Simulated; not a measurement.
# Fe2Si3SbEr4, PBEsol: a self-consistent calculation at fixed positions

Program: an electronic-structure code (development build), plane waves with its own PAW datasets. The cell is a crystal's, with a point defect. It was generated, and needn't be a real material.

## Input

Lengths are in Å, energies in eV and positions fractional. Keys for the starting density, mixing and convergence are left out.

```yaml
crystal:
  lattice:
    - [0.007582, 4.228471, -0.005815]
    - [5.327488, -2.104664, 0.076111]
    - [-0.611611, 2.125593, -8.975122]
  atoms:
    - { symbol: Fe, position: [0.255613, 0.900323, 0.377547] }
    - { symbol: Fe, position: [0.734052, 0.103554, 0.617619] }
    - { symbol: Si, position: [0.284745, 0.238528, 0.579567] }
    - { symbol: Si, position: [0.659022, 0.797214, 0.448781] }
    - { symbol: Sb, position: [0.503644, 0.880105, 0.888695] }
    - { symbol: Si, position: [0.562194, 0.210221, 0.119457] }
    - { symbol: Er, position: [0.988171, 0.6742, 0.673509] }
    - { symbol: Er, position: [0.023698, 0.29733, 0.304246] }
    - { symbol: Er, position: [0.168871, 0.317635, 0.898544] }
    - { symbol: Er, position: [0.820713, 0.722154, 0.103563] }
kpoints:
  mp_grid: { grid: [5, 4, 2], shift: [0.0, 0.5, 0.0] }
magnetization:
  spin_polarized: false
scf:
  occupations: { method: fermi_dirac }
  lower_state_search: "off"
hamiltonian:
  pseudopotentials: { kind: paw }
  xc: pbesol
basis:
  ecutwfc: 420
```

## Result

- Free energy: -65064.9760 eV per cell, -6506.4976 eV per atom (its zero depends on the PAW datasets)
- Energy extrapolated to zero smearing: -65063.8341 eV per cell
- Valence electrons: 147
- k-points at the start of the run: 20
- Spin: not polarised

Electrons near each atom are the smooth valence density's integral over a sphere (radii in Å: Fe 1.40, Si 1.40, Sb 1.40, Er 1.40). The spheres may overlap, only waves up to 11 Å⁻¹ are summed, and the values aren't ionic charges.

| Atom | Electrons |
|---|---|
| Fe 1 | 15.79 |
| Fe 2 | 16.11 |
| Si 3 | 3.58 |
| Si 4 | 3.70 |
| Sb 5 | 13.40 |
| Si 6 | 3.46 |
| Er 7 | 20.05 |
| Er 8 | 20.08 |
| Er 9 | 20.10 |
| Er 10 | 20.07 |

Long-wave Fourier components of the smooth valence density, as its integral over the cell times exp(-iG·r), in electrons:

| h k l | d, Å | Re | Im |
|---|---|---|---|
| 0 0 1 | 8.963 | 1.13 | 5.45 |
| 0 1 0 | 5.314 | 8.48 | 5.52 |
| 0 1 -1 | 4.745 | -9.35 | 4.25 |
| 0 0 2 | 4.481 | -7.19 | 4.98 |
| 0 1 1 | 4.415 | -16.2 | 3.65 |
| 1 0 0 | 3.865 | 33.1 | -0.04 |
| 1 -1 1 | 3.860 | 22.3 | -1.14 |
| 1 0 1 | 3.820 | -9.42 | -5.21 |
| 1 -1 0 | 3.807 | -8.01 | 11.0 |
| 0 1 -2 | 3.574 | -16.7 | -2.04 |
| 1 -1 2 | 3.330 | -21.9 | -5.79 |
| 1 0 -1 | 3.329 | -5.09 | 6.92 |
| 0 1 2 | 3.295 | 32.0 | 10.9 |
| 1 0 2 | 3.245 | 31.8 | -7.79 |

This state isn't known to be the ground state.
